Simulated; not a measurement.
# FeSi17C18, PBE: a self-consistent calculation at fixed positions

Program: an electronic-structure code (development build), plane waves with its own PAW datasets. The cell is a crystal's, with a point defect. It was generated, and needn't be a real material.

## Input

Lengths are in Å, energies in eV and positions fractional. Keys for the starting density, mixing and convergence are left out.

```yaml
crystal:
  lattice:
    - [9.15027415, 0.0, 0.0]
    - [-4.57513708, 7.92436987, 0.0]
    - [0.0, 0.0, 4.92589758]
  atoms:
    - { symbol: Fe, position: [0.111111111, 0.888888889, 0.0], spin: 4.0 }
    - { symbol: Si, position: [0.111111111, 0.222222222, 0.0] }
    - { symbol: Si, position: [0.111111111, 0.555555556, 0.0] }
    - { symbol: Si, position: [0.444444444, 0.888888889, 0.0] }
    - { symbol: Si, position: [0.444444444, 0.222222222, 0.0] }
    - { symbol: Si, position: [0.444444444, 0.555555556, 0.0] }
    - { symbol: Si, position: [0.777777778, 0.888888889, 0.0] }
    - { symbol: Si, position: [0.777777778, 0.222222222, 0.0] }
    - { symbol: Si, position: [0.777777778, 0.555555556, 0.0] }
    - { symbol: Si, position: [0.222222222, 0.777777778, 0.5] }
    - { symbol: Si, position: [0.222222222, 0.111111111, 0.5] }
    - { symbol: Si, position: [0.222222222, 0.444444444, 0.5] }
    - { symbol: Si, position: [0.555555556, 0.777777778, 0.5] }
    - { symbol: Si, position: [0.555555556, 0.111111111, 0.5] }
    - { symbol: Si, position: [0.555555556, 0.444444444, 0.5] }
    - { symbol: Si, position: [0.888888889, 0.777777778, 0.5] }
    - { symbol: Si, position: [0.888888889, 0.111111111, 0.5] }
    - { symbol: Si, position: [0.888888889, 0.444444444, 0.5] }
    - { symbol: C, position: [0.111111111, 0.888888889, 0.379] }
    - { symbol: C, position: [0.111111111, 0.222222222, 0.379] }
    - { symbol: C, position: [0.111111111, 0.555555556, 0.379] }
    - { symbol: C, position: [0.444444444, 0.888888889, 0.379] }
    - { symbol: C, position: [0.444444444, 0.222222222, 0.379] }
    - { symbol: C, position: [0.444444444, 0.555555556, 0.379] }
    - { symbol: C, position: [0.777777778, 0.888888889, 0.379] }
    - { symbol: C, position: [0.777777778, 0.222222222, 0.379] }
    - { symbol: C, position: [0.777777778, 0.555555556, 0.379] }
    - { symbol: C, position: [0.222222222, 0.777777778, 0.879] }
    - { symbol: C, position: [0.222222222, 0.111111111, 0.879] }
    - { symbol: C, position: [0.222222222, 0.444444444, 0.879] }
    - { symbol: C, position: [0.555555556, 0.777777778, 0.879] }
    - { symbol: C, position: [0.555555556, 0.111111111, 0.879] }
    - { symbol: C, position: [0.555555556, 0.444444444, 0.879] }
    - { symbol: C, position: [0.888888889, 0.777777778, 0.879] }
    - { symbol: C, position: [0.888888889, 0.111111111, 0.879] }
    - { symbol: C, position: [0.888888889, 0.444444444, 0.879] }
kpoints:
  mp_grid: { grid: [3, 3, 4], shift: [0.0, 0.0, 0.5] }
magnetization:
  spin_polarized: true
scf:
  occupations: { method: fermi_dirac }
hamiltonian:
  pseudopotentials: { kind: paw }
  xc: pbe
basis:
  ecutwfc: 420
```

## Result

- Free energy: -19809.0748 eV per cell, -550.2521 eV per atom (its zero depends on the PAW datasets)
- Energy extrapolated to zero smearing: -19809.0583 eV per cell
- Valence electrons: 156
- k-points at the start of the run: 8
- Spin: collinear, with every site's spin moment under 0.01 μB

Electrons near each atom are the smooth valence density's integral over a sphere (radii in Å: Fe 1.40, Si 1.40, C 1.06). The spheres may overlap, only waves up to 11 Å⁻¹ are summed, and the values aren't ionic charges.

| Atom | Electrons |
|---|---|
| Fe 1 | 16.91 |
| Si 2 | 4.70 |
| Si 3 | 4.70 |
| Si 4 | 4.70 |
| Si 5 | 4.70 |
| Si 6 | 4.71 |
| Si 7 | 4.70 |
| Si 8 | 4.71 |
| Si 9 | 4.70 |
| Si 10 | 4.70 |
| Si 11 | 4.70 |
| Si 12 | 4.71 |
| Si 13 | 4.71 |
| Si 14 | 4.71 |
| Si 15 | 4.71 |
| Si 16 | 4.70 |
| Si 17 | 4.71 |
| Si 18 | 4.71 |
| C 19 | 4.28 |
| C 20 | 4.34 |
| C 21 | 4.34 |
| C 22 | 4.34 |
| C 23 | 4.34 |
| C 24 | 4.35 |
| C 25 | 4.34 |
| C 26 | 4.35 |
| C 27 | 4.34 |
| C 28 | 4.29 |
| C 29 | 4.29 |
| C 30 | 4.34 |
| C 31 | 4.34 |
| C 32 | 4.34 |
| C 33 | 4.34 |
| C 34 | 4.29 |
| C 35 | 4.34 |
| C 36 | 4.34 |

Long-wave Fourier components of the smooth valence density, as its integral over the cell times exp(-iG·r), in electrons:

| h k l | d, Å | Re | Im |
|---|---|---|---|
| 1 -1 0 | 7.924 | 2.04 | -11.6 |
| 0 1 0 | 7.924 | 9.04 | 7.58 |
| 1 0 0 | 7.924 | 9.04 | -7.58 |
| 0 0 1 | 4.926 | 11.4 | -0.04 |
| 2 -1 0 | 4.575 | -5.67 | -9.82 |
| 1 1 0 | 4.575 | 11.3 | 0.00 |
| 1 -2 0 | 4.575 | -5.67 | -9.82 |
| 0 1 1 | 4.184 | 8.60 | 7.20 |
| 0 1 -1 | 4.184 | 8.58 | 7.19 |
| 1 0 1 | 4.184 | 8.58 | -7.19 |
| 1 0 -1 | 4.184 | 8.60 | -7.20 |
| 1 -1 1 | 4.184 | 1.93 | -11.1 |
| 1 -1 -1 | 4.184 | 1.94 | -11.0 |
| 2 -2 0 | 3.962 | -10.4 | -3.76 |

This state isn't known to be the ground state.
